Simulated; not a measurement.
# Si2TmIr2, r2SCAN: a self-consistent calculation at fixed positions

Program: an electronic-structure code (development build), plane waves with its own PAW datasets. The cell is a known structure type with other elements put in, at an estimated volume. It was generated, and needn't be a real material.

## Input

Lengths are in Å, energies in eV and positions fractional. Keys for the starting density, mixing and convergence are left out.

```yaml
crystal:
  lattice:
    - [0.0, 3.952677, 0.0]
    - [3.952677, 0.0, 0.0]
    - [1.976338, 1.976338, -4.840441]
  atoms:
    - { symbol: Si, position: [0.375, 0.375, 0.25] }
    - { symbol: Si, position: [0.625, 0.625, 0.75] }
    - { symbol: Tm, position: [0.0, 0.0, 0.0] }
    - { symbol: Ir, position: [0.75, 0.25, 0.5] }
    - { symbol: Ir, position: [0.25, 0.75, 0.5] }
kpoints:
  mp_grid: { grid: [5, 5, 4], shift: [0.5, 0.5, 0.0] }
magnetization:
  spin_polarized: false
scf:
  occupations: { method: fermi_dirac }
  lower_state_search: standard
hamiltonian:
  pseudopotentials: { kind: paw }
  xc: r2scan
basis:
  ecutwfc: 500
```

## Result

- Free energy: -38102.8212 eV per cell, -7620.5642 eV per atom (its zero depends on the PAW datasets)
- Energy extrapolated to zero smearing: -38102.6812 eV per cell
- Valence electrons: 65
- k-points at the start of the run: 33
- Spin: not polarised

Electrons near each atom are the smooth valence density's integral over a sphere (radii in Å: Si 1.40, Tm 1.40, Ir 1.40). The spheres may overlap, only waves up to 11 Å⁻¹ are summed, and the values aren't ionic charges.

| Atom | Electrons |
|---|---|
| Si 1 | 4.46 |
| Si 2 | 4.46 |
| Tm 3 | 20.96 |
| Ir 4 | 16.60 |
| Ir 5 | 16.60 |

Long-wave Fourier components of the smooth valence density, as its integral over the cell times exp(-iG·r), in electrons:

| h k l | d, Å | Re | Im |
|---|---|---|---|
| 0 0 1 | 4.840 | -8.03 | 0.00 |
| 0 1 1 | 3.659 | 15.1 | 0.00 |
| 1 0 1 | 3.659 | 15.1 | 0.00 |
| 0 1 0 | 3.659 | 15.1 | 0.00 |
| 1 0 0 | 3.659 | 15.1 | 0.00 |
| 1 1 1 | 2.795 | -1.75 | 0.00 |
| 1 -1 0 | 2.795 | -1.75 | 0.00 |
| 0 1 2 | 2.500 | 14.8 | 0.00 |
| 0 1 -1 | 2.500 | 14.8 | 0.00 |
| 1 0 2 | 2.500 | 14.8 | 0.00 |
| 1 0 -1 | 2.500 | 14.8 | 0.00 |
| 1 1 0 | 2.420 | 29.1 | 0.00 |
| 1 1 2 | 2.420 | 29.1 | 0.00 |
| 1 -1 1 | 2.420 | 29.1 | 0.00 |

This state isn't known to be the ground state.
